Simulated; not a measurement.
# Co2F4, PBE: a self-consistent calculation at fixed positions

Program: an electronic-structure code (development build), plane waves with its own PAW datasets. The cell is a known structure type with other elements put in, at an estimated volume. It was generated, and needn't be a real material.

## Input

Lengths are in Å, energies in eV and positions fractional. Keys for the starting density, mixing and convergence are left out.

```yaml
crystal:
  lattice:
    - [4.431364, 0.0, 0.0]
    - [0.0, 4.431364, 0.0]
    - [0.0, 0.0, 2.925486]
  atoms:
    - { symbol: Co, position: [0.0, 0.0, 0.0] }
    - { symbol: Co, position: [0.5, 0.5, 0.5] }
    - { symbol: F, position: [0.303, 0.303, 0.0] }
    - { symbol: F, position: [0.197, 0.803, 0.5] }
    - { symbol: F, position: [0.697, 0.697, 0.0] }
    - { symbol: F, position: [0.803, 0.197, 0.5] }
kpoints:
  mp_grid: { grid: [4, 4, 6], shift: [0.0, 0.0, 0.5] }
magnetization:
  spin_polarized: false
scf:
  occupations: { method: fermi_dirac, width: 0.0222 }
  lower_state_search: "off"
hamiltonian:
  pseudopotentials: { kind: paw }
  xc: pbe
basis:
  ecutwfc: 420
```

## Result

- Free energy: -13482.6270 eV per cell, -2247.1045 eV per atom (its zero depends on the PAW datasets)
- Energy extrapolated to zero smearing: -13482.6238 eV per cell
- Valence electrons: 62
- k-points at the start of the run: 18
- Spin: not polarised

Electrons near each atom are the smooth valence density's integral over a sphere (radii in Å: Co 1.39, F 0.96). The spheres may overlap, only waves up to 11 Å⁻¹ are summed, and the values aren't ionic charges.

| Atom | Electrons |
|---|---|
| Co 1 | 17.58 |
| Co 2 | 17.58 |
| F 3 | 6.78 |
| F 4 | 6.78 |
| F 5 | 6.78 |
| F 6 | 6.78 |

Long-wave Fourier components of the smooth valence density, as its integral over the cell times exp(-iG·r), in electrons:

| h k l | d, Å | Re | Im |
|---|---|---|---|
| 1 1 0 | 3.133 | 27.9 | 0.00 |
| 1 -1 0 | 3.133 | 27.9 | 0.00 |
| 0 1 1 | 2.441 | 16.2 | 0.00 |
| 0 1 -1 | 2.441 | 16.2 | 0.00 |
| 1 0 1 | 2.441 | 16.2 | 0.00 |
| 1 0 -1 | 2.441 | 16.2 | 0.00 |
| 0 2 0 | 2.216 | 7.15 | 0.00 |
| 2 0 0 | 2.216 | 7.15 | 0.00 |
| 1 1 1 | 2.138 | -15.2 | 0.00 |
| 1 1 -1 | 2.138 | -15.2 | 0.00 |
| 1 -1 1 | 2.138 | 15.2 | 0.00 |
| 1 -1 -1 | 2.138 | 15.2 | 0.00 |
| 1 2 0 | 1.982 | 9.20 | 0.00 |
| 1 -2 0 | 1.982 | -9.20 | 0.00 |

This state isn't known to be the ground state.
